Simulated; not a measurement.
# SnHgK2Se4, PBE: a self-consistent calculation at fixed positions

Program: an electronic-structure code (development build), plane waves with its own PAW datasets. The cell is strained, with displaced atoms. It was generated, and needn't be a real material.

## Input

Lengths are in Å, energies in eV and positions fractional. Keys for the starting density, mixing and convergence are left out.

```yaml
crystal:
  lattice:
    - [-4.234504, 4.168482, 3.599873]
    - [4.213548, -4.027911, 3.41235]
    - [4.194205, 3.987611, -3.436679]
  atoms:
    - { symbol: Sn, position: [0.456709, 0.499593, 0.993315] }
    - { symbol: Hg, position: [0.003175, 0.006106, 0.005153] }
    - { symbol: K, position: [0.536283, 0.026466, 0.511435] }
    - { symbol: K, position: [0.990776, 0.504431, 0.491505] }
    - { symbol: Se, position: [0.570873, 0.557615, 0.657017] }
    - { symbol: Se, position: [0.437319, 0.094196, 0.005775] }
    - { symbol: Se, position: [0.944746, 0.918673, 0.347048] }
    - { symbol: Se, position: [0.096042, 0.461135, 0.005003] }
kpoints:
  mp_grid: { grid: [4, 4, 3], shift: [0.0, 0.0, 0.5] }
magnetization:
  spin_polarized: false
scf:
  occupations: { method: fermi_dirac }
  lower_state_search: "off"
hamiltonian:
  pseudopotentials: { kind: paw }
  xc: pbe
basis:
  ecutwfc: 420
```

## Result

- Free energy: -44794.7540 eV per cell, -5599.3442 eV per atom (its zero depends on the PAW datasets)
- Energy extrapolated to zero smearing: -44794.7535 eV per cell
- Valence electrons: 116
- k-points at the start of the run: 26
- Spin: not polarised

Electrons near each atom are the smooth valence density's integral over a sphere (radii in Å: Sn 1.40, Hg 1.40, K 1.40, Se 1.40). The spheres may overlap, only waves up to 11 Å⁻¹ are summed, and the values aren't ionic charges.

| Atom | Electrons |
|---|---|
| Sn 1 | 12.18 |
| Hg 2 | 18.54 |
| K 3 | 7.82 |
| K 4 | 7.83 |
| Se 5 | 14.93 |
| Se 6 | 14.93 |
| Se 7 | 14.92 |
| Se 8 | 15.03 |

Long-wave Fourier components of the smooth valence density, as its integral over the cell times exp(-iG·r), in electrons:

| h k l | d, Å | Re | Im |
|---|---|---|---|
| 1 -1 0 | 5.880 | 25.0 | -1.53 |
| 0 0 1 | 5.824 | 26.8 | -0.71 |
| 1 0 0 | 5.422 | 5.36 | -3.88 |
| 1 0 -1 | 5.398 | 5.45 | -1.62 |
| 0 1 0 | 5.368 | 2.73 | -1.06 |
| 0 1 -1 | 5.212 | 2.86 | 3.52 |
| 1 -1 -1 | 4.204 | 8.80 | 3.18 |
| 1 -1 1 | 4.075 | 6.42 | 4.33 |
| 1 1 -1 | 3.504 | -13.0 | 4.66 |
| 2 -1 -1 | 3.340 | 8.15 | 34.3 |
| 2 -1 0 | 3.312 | 8.04 | 24.0 |
| 0 1 1 | 3.305 | 4.29 | -32.0 |
| 1 0 1 | 3.285 | 1.99 | -39.0 |
| 1 -2 0 | 3.275 | 8.26 | -33.6 |

This state isn't known to be the ground state.
